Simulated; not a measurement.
# O2, a composed functional: a self-consistent calculation at fixed positions

Program: an electronic-structure code (development build), plane waves with its own PAW datasets. The system is an isolated atom, molecule or cluster in a periodic box.

## Input

Lengths are in Å, energies in eV and positions fractional. Keys for the starting density, mixing and convergence are left out.

```yaml
crystal:
  lattice:
    - [12.643852, 0.0, 0.0]
    - [0.0, 9.42229, 0.0]
    - [0.0, 0.0, 10.387414]
  atoms:
    - { symbol: O, position: [0.91748, 0.982284, 0.596369] }
    - { symbol: O, position: [0.992077, 0.012256, 0.453922] }
kpoints:
  mp_grid: { grid: [1, 1, 1], shift: [0.0, 0.0, 0.0] }
magnetization:
  spin_polarized: false
scf:
  occupations: { method: fermi_dirac }
  lower_state_search: "off"
hamiltonian:
  pseudopotentials: { kind: paw }
  xc: { exchange: r2scan, correlation: pbe }
basis:
  ecutwfc: 500
```

## Result

- Free energy: -1126.0225 eV per cell, -563.0113 eV per atom (its zero depends on the PAW datasets)
- Energy extrapolated to zero smearing: -1125.8839 eV per cell
- Valence electrons: 12
- k-points at the start of the run: 1
- Spin: not polarised

Electrons near each atom are the smooth valence density's integral over a sphere (radii in Å: O 0.95). The spheres may overlap, only waves up to 11 Å⁻¹ are summed, and the values aren't ionic charges.

| Atom | Electrons |
|---|---|
| O 1 | 5.09 |
| O 2 | 5.09 |

Long-wave Fourier components of the smooth valence density, as its integral over the cell times exp(-iG·r), in electrons:

| h k l | d, Å | Re | Im |
|---|---|---|---|
| 1 0 0 | 12.644 | 11.0 | 3.20 |
| 0 0 1 | 10.387 | -10.4 | 1.65 |
| 0 1 0 | 9.422 | 11.5 | 0.20 |
| 1 0 1 | 8.026 | -11.0 | -1.40 |
| 1 0 -1 | 8.026 | -8.02 | -3.80 |
| 1 1 0 | 7.555 | 10.2 | 3.17 |
| 1 -1 0 | 7.555 | 10.8 | 2.95 |
| 0 1 1 | 6.979 | -10.4 | 1.47 |
| 0 1 -1 | 6.979 | -9.46 | -1.67 |
| 2 0 0 | 6.322 | 8.28 | 5.29 |
| 1 1 1 | 6.110 | -10.7 | -1.55 |
| 1 1 -1 | 6.110 | -7.05 | -3.48 |
| 1 -1 1 | 6.110 | -10.4 | -1.13 |
| 1 -1 -1 | 6.110 | -8.32 | -3.76 |

This state isn't known to be the ground state.
